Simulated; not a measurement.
# Sr2Ir4, a composed functional +U: a self-consistent calculation at fixed positions

Program: an electronic-structure code (development build), plane waves with its own PAW datasets. The cell is strained, with displaced atoms. It was generated, and needn't be a real material.

## Input

Lengths are in Å, energies in eV and positions fractional. Keys for the starting density, mixing and convergence are left out.

```yaml
crystal:
  lattice:
    - [0.038251, 4.037998, 4.136171]
    - [4.050365, 0.059623, 4.114799]
    - [3.995442, 3.961702, 0.114547]
  atoms:
    - { symbol: Sr, position: [0.049101, 0.993166, 0.003662] }
    - { symbol: Sr, position: [0.22521, 0.196159, 0.300197] }
    - { symbol: Ir, position: [0.659217, 0.652399, 0.556818] }
    - { symbol: Ir, position: [0.107254, 0.617967, 0.674595] }
    - { symbol: Ir, position: [0.597741, 0.636782, 0.134865] }
    - { symbol: Ir, position: [0.594299, 0.145346, 0.629938] }
kpoints:
  mp_grid: { grid: [4, 4, 4], shift: [0.5, 0.5, 0.0] }
magnetization:
  spin_polarized: false
scf:
  occupations: { method: fermi_dirac }
  lower_state_search: "off"
hamiltonian:
  pseudopotentials: { kind: paw }
  xc: { exchange: r2scan, correlation: pbesol }
  hubbard:
    projectors: all-electron-ortho-atomic
    sites: [{ species: Ir, l: d, u_eff: 2.78 }]
basis:
  ecutwfc: 500
```

## Result

- Free energy: -54964.2562 eV per cell, -9160.7094 eV per atom (its zero depends on the PAW datasets)
- Energy extrapolated to zero smearing: -54964.1952 eV per cell
- Valence electrons: 88
- k-points at the start of the run: 32
- Spin: not polarised

Electrons near each atom are the smooth valence density's integral over a sphere (radii in Å: Sr 1.40, Ir 1.40). The spheres may overlap, only waves up to 11 Å⁻¹ are summed, and the values aren't ionic charges.

| Atom | Electrons |
|---|---|
| Sr 1 | 8.13 |
| Sr 2 | 8.13 |
| Ir 3 | 15.90 |
| Ir 4 | 15.90 |
| Ir 5 | 15.94 |
| Ir 6 | 15.90 |

Eigenvalues of the Hubbard occupation matrices (for one spin):

- Ir 3 5d: 0.72 0.73 0.86 0.94 0.94
- Ir 4 5d: 0.68 0.75 0.88 0.93 0.94
- Ir 5 5d: 0.67 0.75 0.88 0.92 0.93
- Ir 6 5d: 0.68 0.74 0.89 0.93 0.94

Long-wave Fourier components of the smooth valence density, as its integral over the cell times exp(-iG·r), in electrons:

| h k l | d, Å | Re | Im |
|---|---|---|---|
| 1 1 1 | 4.715 | -15.0 | -13.1 |
| 1 0 0 | 4.657 | -11.5 | 9.44 |
| 0 1 0 | 4.623 | -9.16 | 13.6 |
| 0 0 1 | 4.540 | -14.3 | 9.71 |
| 1 1 0 | 4.066 | -5.84 | -3.76 |
| 0 1 1 | 4.003 | 3.57 | 0.53 |
| 1 0 1 | 3.968 | 5.53 | -0.90 |
| 2 1 1 | 2.889 | 7.26 | 5.21 |
| 1 2 1 | 2.886 | 7.94 | 1.81 |
| 1 -1 0 | 2.825 | 8.12 | -4.02 |
| 1 0 -1 | 2.820 | 6.68 | -8.86 |
| 1 1 2 | 2.812 | 8.04 | -10.1 |
| 0 1 -1 | 2.793 | 5.20 | 1.85 |
| 2 2 1 | 2.481 | 14.3 | -17.8 |

This state isn't known to be the ground state.
